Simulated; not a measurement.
# Hg4Br4Co4S4, a composed functional: a self-consistent calculation at fixed positions

Program: an electronic-structure code (development build), plane waves with its own PAW datasets. The cell is a known structure type with other elements put in, then strained and with its atoms displaced. It was generated, and needn't be a real material.

## Input

Lengths are in Å, energies in eV and positions fractional. Keys for the starting density, mixing and convergence are left out.

```yaml
crystal:
  lattice:
    - [9.170722, -0.211716, -0.085995]
    - [-0.102281, 4.726655, 0.076397]
    - [-0.084016, 0.154498, 9.582121]
  atoms:
    - { symbol: Hg, position: [0.25794, 0.523508, 0.785747] }
    - { symbol: Hg, position: [0.721377, 0.503204, 0.222208] }
    - { symbol: Br, position: [0.267501, 0.951318, 0.992949] }
    - { symbol: Br, position: [0.757494, 0.000718, 0.019887] }
    - { symbol: Br, position: [0.232762, 0.940644, 0.481748] }
    - { symbol: Br, position: [0.759254, 0.002626, 0.527662] }
    - { symbol: Co, position: [0.090155, 0.047545, 0.221134] }
    - { symbol: Co, position: [0.424196, 0.980212, 0.217318] }
    - { symbol: Co, position: [0.56078, 0.973485, 0.77753] }
    - { symbol: Co, position: [0.928224, 0.036391, 0.792045] }
    - { symbol: S, position: [0.024272, 0.452745, 0.723652] }
    - { symbol: S, position: [0.514607, 0.530744, 0.760424] }
    - { symbol: S, position: [0.480484, 0.479518, 0.253884] }
    - { symbol: S, position: [0.007726, 0.514639, 0.269341] }
    - { symbol: Hg, position: [0.008785, 0.556251, 0.518434] }
    - { symbol: Hg, position: [0.50744, 0.409679, 0.503087] }
kpoints:
  mp_grid: { grid: [2, 4, 2], shift: [0.0, 0.0, 0.0] }
magnetization:
  spin_polarized: false
scf:
  occupations: { method: fermi_dirac }
  lower_state_search: "off"
hamiltonian:
  pseudopotentials: { kind: paw }
  xc: { exchange: { rpbe: 0.47, pbe: 0.53 }, correlation: pbesol }
basis:
  ecutwfc: 420
```

## Result

- Free energy: -90668.6571 eV per cell, -5666.7911 eV per atom (its zero depends on the PAW datasets)
- Energy extrapolated to zero smearing: -90668.0938 eV per cell
- Valence electrons: 200
- k-points at the start of the run: 12
- Spin: not polarised

Electrons near each atom are the smooth valence density's integral over a sphere (radii in Å: Hg 1.40, Br 1.40, Co 1.39, S 1.32). The spheres may overlap, only waves up to 11 Å⁻¹ are summed, and the values aren't ionic charges.

| Atom | Electrons |
|---|---|
| Hg 1 | 18.76 |
| Hg 2 | 18.63 |
| Br 3 | 6.03 |
| Br 4 | 6.00 |
| Br 5 | 6.06 |
| Br 6 | 6.01 |
| Co 7 | 16.00 |
| Co 8 | 16.15 |
| Co 9 | 16.23 |
| Co 10 | 16.13 |
| S 11 | 6.07 |
| S 12 | 5.45 |
| S 13 | 5.50 |
| S 14 | 5.29 |
| Hg 15 | 19.02 |
| Hg 16 | 18.55 |

Long-wave Fourier components of the smooth valence density, as its integral over the cell times exp(-iG·r), in electrons:

| h k l | d, Å | Re | Im |
|---|---|---|---|
| 0 0 1 | 9.577 | -18.1 | 1.98 |
| 1 0 0 | 9.163 | -4.84 | -4.68 |
| 1 0 -1 | 6.678 | -8.56 | -4.45 |
| 1 0 1 | 6.565 | 2.77 | 2.95 |
| 0 0 2 | 4.789 | -49.8 | -2.52 |
| 0 1 0 | 4.721 | -1.01 | -1.28 |
| 2 0 0 | 4.582 | 32.8 | -7.63 |
| 0 1 1 | 4.289 | 30.4 | 1.26 |
| 1 -1 0 | 4.275 | -3.58 | -2.91 |
| 1 0 -2 | 4.274 | 0.01 | 3.64 |
| 1 0 2 | 4.215 | 10.5 | 2.37 |
| 0 1 -1 | 4.183 | 37.3 | 4.17 |
| 2 0 -1 | 4.161 | -23.6 | -0.21 |
| 1 1 0 | 4.123 | 5.33 | 1.11 |

This state isn't known to be the ground state.
